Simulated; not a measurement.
# Pd2SrAs2, r2SCANh: a self-consistent calculation at fixed positions

Program: an electronic-structure code (development build), plane waves with its own PAW datasets. The cell is a known structure type with other elements put in, at an estimated volume. It was generated, and needn't be a real material.

## Input

Lengths are in Å, energies in eV and positions fractional. Keys for the starting density, mixing and convergence are left out.

```yaml
crystal:
  lattice:
    - [0.0, 4.33408904, 0.0]
    - [4.33408904, 0.0, 0.0]
    - [2.16704452, 2.16704452, -5.23571765]
  atoms:
    - { symbol: Pd, position: [0.75, 0.25, 0.5], spin: 1.0 }
    - { symbol: Pd, position: [0.25, 0.75, 0.5], spin: 1.0 }
    - { symbol: Sr, position: [0.0, 0.0, 0.0] }
    - { symbol: As, position: [0.375, 0.375, 0.25] }
    - { symbol: As, position: [0.625, 0.625, 0.75] }
kpoints:
  mp_grid: { grid: [3, 3, 2], shift: [0, 0, 0] }
magnetization:
  spin_polarized: true
scf:
  occupations: { method: fermi_dirac }
hamiltonian:
  pseudopotentials: { kind: paw }
  xc: r2scanh
basis:
  ecutwfc: 500
```

## Result

The hybrid ran on the mesh above. Its free energy and density were then corrected to a 5×5×4 mesh, by adding the change that an r2SCAN run showed between the two meshes.

- Free energy: -27258.3322 eV per cell, -5451.6664 eV per atom (its zero depends on the PAW datasets)
- Valence electrons: 76
- k-points at the start of the run: 8
- Spin: collinear, with every site's spin moment under 0.01 μB

Electrons near each atom are the smooth valence density's integral over a sphere (radii in Å: Pd 1.40, Sr 1.40, As 1.40). The spheres may overlap, only waves up to 11 Å⁻¹ are summed, and the values aren't ionic charges.

| Atom | Electrons |
|---|---|
| Pd 1 | 17.47 |
| Pd 2 | 17.47 |
| Sr 3 | 8.03 |
| As 4 | 14.23 |
| As 5 | 14.23 |

Long-wave Fourier components of the smooth valence density, as its integral over the cell times exp(-iG·r), in electrons:

| h k l | d, Å | Re | Im |
|---|---|---|---|
| 0 0 1 | 5.236 | -23.6 | 0.00 |
| 0 1 0 | 4.005 | -10.5 | 0.00 |
| 0 1 1 | 4.005 | -10.5 | 0.00 |
| 1 0 0 | 4.005 | -10.5 | 0.00 |
| 1 0 1 | 4.005 | -10.5 | 0.00 |
| 1 1 1 | 3.065 | 1.23 | 0.00 |
| 1 -1 0 | 3.065 | 1.22 | 0.00 |
| 0 1 2 | 2.719 | 17.3 | 0.00 |
| 0 1 -1 | 2.719 | 17.3 | 0.00 |
| 1 0 2 | 2.719 | 17.3 | 0.00 |
| 1 0 -1 | 2.719 | 17.3 | 0.00 |
| 1 1 0 | 2.645 | 24.9 | 0.00 |
| 1 1 2 | 2.645 | 24.9 | 0.00 |
| 1 -1 1 | 2.645 | 24.9 | 0.00 |

This state isn't known to be the ground state.
